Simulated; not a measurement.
# RuCl, PBE: a self-consistent calculation at fixed positions

Program: an electronic-structure code (development build), plane waves with its own PAW datasets. The cell is a known structure type with other elements put in, then strained and with its atoms displaced. It was generated, and needn't be a real material.

## Input

Lengths are in Å, energies in eV and positions fractional. Keys for the starting density, mixing and convergence are left out.

```yaml
crystal:
  lattice:
    - [3.538337, -0.004674, 0.054273]
    - [-0.004674, 3.520591, -0.042471]
    - [0.054273, -0.042471, 3.418704]
  atoms:
    - { symbol: Ru, position: [0.023474, 0.006476, 0.987455] }
    - { symbol: Cl, position: [0.461927, 0.482898, 0.461132] }
kpoints:
  mp_grid: { grid: [5, 5, 5], shift: [0.0, 0.0, 0.0] }
magnetization:
  spin_polarized: false
scf:
  occupations: { method: fermi_dirac }
  lower_state_search: "off"
hamiltonian:
  pseudopotentials: { kind: paw }
  xc: pbe
basis:
  ecutwfc: 420
```

## Result

- Free energy: -6955.2092 eV per cell, -3477.6046 eV per atom (its zero depends on the PAW datasets)
- Energy extrapolated to zero smearing: -6955.1135 eV per cell
- Valence electrons: 23
- k-points at the start of the run: 63
- Spin: not polarised

Electrons near each atom are the smooth valence density's integral over a sphere (radii in Å: Ru 1.40, Cl 1.28). The spheres may overlap, only waves up to 11 Å⁻¹ are summed, and the values aren't ionic charges.

| Atom | Electrons |
|---|---|
| Ru 1 | 14.48 |
| Cl 2 | 6.06 |

Long-wave Fourier components of the smooth valence density, as its integral over the cell times exp(-iG·r), in electrons:

| h k l | d, Å | Re | Im |
|---|---|---|---|
| 1 0 0 | 3.537 | 6.73 | -2.60 |
| 0 1 0 | 3.520 | 6.73 | -0.90 |
| 0 0 1 | 3.417 | 6.70 | -0.14 |
| 1 -1 0 | 2.498 | 10.4 | -0.53 |
| 1 0 1 | 2.497 | 10.2 | 0.59 |
| 1 1 0 | 2.492 | 10.2 | -0.66 |
| 0 1 -1 | 2.482 | 10.3 | -1.28 |
| 0 1 1 | 2.422 | 9.90 | 1.09 |
| 1 0 -1 | 2.420 | 9.82 | -1.75 |
| 1 -1 1 | 2.055 | 4.76 | -0.72 |
| 1 1 1 | 2.018 | 4.77 | -1.44 |
| 1 1 -1 | 2.009 | 4.34 | -1.71 |
| 1 -1 -1 | 1.980 | 4.38 | -0.92 |
| 2 0 0 | 1.768 | 5.21 | -0.99 |

This state isn't known to be the ground state.
